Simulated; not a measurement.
# BaMoP2O8, PBE: a self-consistent calculation at fixed positions

Program: an electronic-structure code (development build), plane waves with its own PAW datasets. The cell is a slab in vacuum. It was generated, and needn't be a real material.

## Input

Lengths are in Å, energies in eV and positions fractional. Keys for the starting density, mixing and convergence are left out.

```yaml
crystal:
  lattice:
    - [4.781417, 0.0, 0.0]
    - [-1.968671, 4.249721, 0.0]
    - [0.0, 0.0, 24.54447018]
  atoms:
    - { symbol: Ba, position: [0.024628, 0.944655, 0.46030863] }
    - { symbol: Mo, position: [0.058295, 0.874706, 0.62254778] }
    - { symbol: P, position: [0.640242, 0.352385, 0.3663186] }
    - { symbol: P, position: [0.424233, 0.534638, 0.55687129] }
    - { symbol: O, position: [0.759298, 0.694109, 0.35934315] }
    - { symbol: O, position: [0.761984, 0.648513, 0.56144459] }
    - { symbol: O, position: [0.275435, 0.182421, 0.56035262] }
    - { symbol: O, position: [0.300206, 0.233387, 0.35828187] }
    - { symbol: O, position: [0.824593, 0.081438, 0.64171813] }
    - { symbol: O, position: [0.282955, 0.638244, 0.60267162] }
    - { symbol: O, position: [0.715792, 0.270861, 0.42171306] }
    - { symbol: O, position: [0.352495, 0.602893, 0.49888459] }
kpoints:
  mp_grid: { grid: [4, 4, 1], shift: [0.5, 0.5, 0.0] }
magnetization:
  spin_polarized: false
scf:
  occupations: { method: fermi_dirac }
hamiltonian:
  pseudopotentials: { kind: paw }
  xc: pbe
basis:
  ecutwfc: 420
```

## Result

- Free energy: -16957.9231 eV per cell, -1413.1603 eV per atom (its zero depends on the PAW datasets)
- Energy extrapolated to zero smearing: -16957.8937 eV per cell
- Valence electrons: 82
- k-points at the start of the run: 8
- Spin: not polarised

Electrons near each atom are the smooth valence density's integral over a sphere (radii in Å: Ba 1.40, Mo 1.40, P 1.39, O 0.95). The spheres may overlap, only waves up to 11 Å⁻¹ are summed, and the values aren't ionic charges.

| Atom | Electrons |
|---|---|
| Ba 1 | 7.33 |
| Mo 2 | 13.12 |
| P 3 | 9.04 |
| P 4 | 10.64 |
| O 5 | 5.87 |
| O 6 | 6.00 |
| O 7 | 5.98 |
| O 8 | 5.82 |
| O 9 | 5.57 |
| O 10 | 6.03 |
| O 11 | 5.88 |
| O 12 | 5.87 |

Long-wave Fourier components of the smooth valence density, as its integral over the cell times exp(-iG·r), in electrons:

| h k l | d, Å | Re | Im |
|---|---|---|---|
| 0 0 1 | 24.544 | -65.7 | 5.75 |
| 0 0 2 | 12.272 | 27.2 | -10.4 |
| 0 0 3 | 8.181 | 10.2 | 12.3 |
| 0 0 4 | 6.136 | -27.1 | -10.2 |
| 0 0 5 | 4.909 | 20.6 | 4.30 |
| 1 0 0 | 4.338 | 6.03 | -2.91 |
| 1 0 1 | 4.272 | 2.17 | 12.0 |
| 1 0 -1 | 4.272 | -9.89 | -4.32 |
| 0 1 0 | 4.250 | 2.13 | 5.96 |
| 0 1 1 | 4.187 | -9.10 | 0.89 |
| 0 1 -1 | 4.187 | 8.67 | -11.7 |
| 0 0 6 | 4.091 | -2.78 | 2.91 |
| 1 0 2 | 4.090 | -11.6 | -15.5 |
| 1 0 -2 | 4.090 | 9.13 | 4.25 |

This state isn't known to be the ground state.
